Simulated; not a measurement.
# Co2F4, PBE +U: a self-consistent calculation at fixed positions

Program: an electronic-structure code (development build), plane waves with its own PAW datasets. The cell is a known structure type with other elements put in, at an estimated volume. It was generated, and needn't be a real material.

## Input

Lengths are in Å, energies in eV and positions fractional. Keys for the starting density, mixing and convergence are left out.

```yaml
crystal:
  lattice:
    - [4.74940423, 0.0, 0.0]
    - [0.0, 4.74940423, 0.0]
    - [0.0, 0.0, 3.12202883]
  atoms:
    - { symbol: Co, position: [0.0, 0.0, 0.0], spin: 3.0 }
    - { symbol: Co, position: [0.5, 0.5, 0.5], spin: -3.0 }
    - { symbol: F, position: [0.304, 0.304, 0.0] }
    - { symbol: F, position: [0.696, 0.696, 0.0] }
    - { symbol: F, position: [0.804, 0.196, 0.5] }
    - { symbol: F, position: [0.196, 0.804, 0.5] }
kpoints:
  mp_grid: { grid: [4, 4, 6], shift: [0.5, 0.5, 0.5] }
magnetization:
  spin_polarized: true
scf:
  occupations: { method: fermi_dirac, width: 0.0174 }
hamiltonian:
  pseudopotentials: { kind: paw }
  xc: pbe
  hubbard:
    projectors: all-electron-ortho-atomic
    sites: [{ species: Co, l: d, u_eff: 3.27 }]
basis:
  ecutwfc: 420
```

## Result

- Free energy: -13484.0870 eV per cell, -2247.3478 eV per atom (its zero depends on the PAW datasets)
- Energy extrapolated to zero smearing: -13484.0870 eV per cell
- Valence electrons: 62
- k-points at the start of the run: 18
- Spin: collinear
- Total spin moment of the cell: about 0.0 μB

Electrons near each atom are the smooth valence density's integral over a sphere (radii in Å: Co 1.39, F 0.96). The spheres may overlap, only waves up to 11 Å⁻¹ are summed, and the values aren't ionic charges. The spin moments are the program's own, from other spheres that don't overlap.

| Atom | Electrons | Spin moment, μB |
|---|---|---|
| Co 1 | 16.45 | 2.60 |
| Co 2 | 16.45 | -2.60 |
| F 3 | 6.75 | -0.03 |
| F 4 | 6.75 | -0.03 |
| F 5 | 6.75 | 0.03 |
| F 6 | 6.75 | 0.03 |

Long-wave Fourier components of the smooth valence density, as its integral over the cell times exp(-iG·r), in electrons:

| h k l | d, Å | Re | Im |
|---|---|---|---|
| 1 1 0 | 3.358 | 28.6 | 0.00 |
| 1 -1 0 | 3.358 | 28.6 | 0.00 |
| 0 1 1 | 2.609 | 16.3 | 0.00 |
| 0 1 -1 | 2.609 | 16.3 | 0.00 |
| 1 0 1 | 2.609 | 16.3 | 0.00 |
| 1 0 -1 | 2.609 | 16.3 | 0.00 |
| 0 2 0 | 2.375 | 7.26 | 0.00 |
| 2 0 0 | 2.375 | 7.26 | 0.00 |
| 1 1 1 | 2.287 | -16.1 | 0.00 |
| 1 1 -1 | 2.287 | -16.1 | 0.00 |
| 1 -1 1 | 2.287 | 16.1 | 0.00 |
| 1 -1 -1 | 2.287 | 16.1 | 0.00 |
| 1 2 0 | 2.124 | 10.1 | 0.00 |
| 1 -2 0 | 2.124 | -10.1 | 0.00 |

This state isn't known to be the ground state.
